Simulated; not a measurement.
# IrGa, a composed functional: a self-consistent calculation at fixed positions

Program: an electronic-structure code (development build), plane waves with its own PAW datasets. The cell is a slab in vacuum. It was generated, and needn't be a real material.

## Input

Lengths are in Å, energies in eV and positions fractional. Keys for the starting density, mixing and convergence are left out.

```yaml
crystal:
  lattice:
    - [2.963696, 0.0, 0.0]
    - [-0.044858, -2.976954, 0.0]
    - [0.0, 0.0, 10.438205]
  atoms:
    - { symbol: Ir, position: [0.47507, 0.540999, 0.06475] }
    - { symbol: Ga, position: [0.067881, 0.954766, 0.218081] }
kpoints:
  mp_grid: { grid: [6, 6, 1], shift: [0.0, 0.0, 0.0] }
magnetization:
  spin_polarized: false
scf:
  occupations: { method: fermi_dirac }
  lower_state_search: "off"
hamiltonian:
  pseudopotentials: { kind: paw }
  xc: { exchange: { rpbe: 0.87, rpw86: 0.13 }, correlation: lyp }
basis:
  ecutwfc: 420
```

## Result

- Free energy: -15733.7744 eV per cell, -7866.8872 eV per atom (its zero depends on the PAW datasets)
- Energy extrapolated to zero smearing: -15733.7231 eV per cell
- Valence electrons: 30
- k-points at the start of the run: 20
- Spin: not polarised

Electrons near each atom are the smooth valence density's integral over a sphere (radii in Å: Ir 1.40, Ga 1.40). The spheres may overlap, only waves up to 11 Å⁻¹ are summed, and the values aren't ionic charges.

| Atom | Electrons |
|---|---|
| Ir 1 | 15.80 |
| Ga 2 | 12.12 |

Long-wave Fourier components of the smooth valence density, as its integral over the cell times exp(-iG·r), in electrons:

| h k l | d, Å | Re | Im |
|---|---|---|---|
| 0 0 1 | 10.438 | 17.4 | -18.6 |
| 0 0 2 | 5.219 | -0.70 | -14.7 |
| 0 0 3 | 3.479 | -1.81 | -2.64 |
| 0 1 0 | 2.977 | -0.90 | 5.08 |
| 1 0 0 | 2.963 | -1.53 | -5.29 |
| 0 1 1 | 2.863 | -3.27 | -1.84 |
| 0 1 -1 | 2.863 | -10.1 | 7.32 |
| 1 0 1 | 2.851 | -11.1 | -6.19 |
| 1 0 -1 | 2.851 | -2.74 | 1.95 |
| 0 0 4 | 2.610 | 5.20 | -2.44 |
| 0 1 2 | 2.586 | -10.3 | 2.20 |
| 0 1 -2 | 2.586 | -15.4 | -3.56 |
| 1 0 2 | 2.577 | -14.9 | 5.41 |
| 1 0 -2 | 2.577 | -10.2 | -0.89 |

This state isn't known to be the ground state.
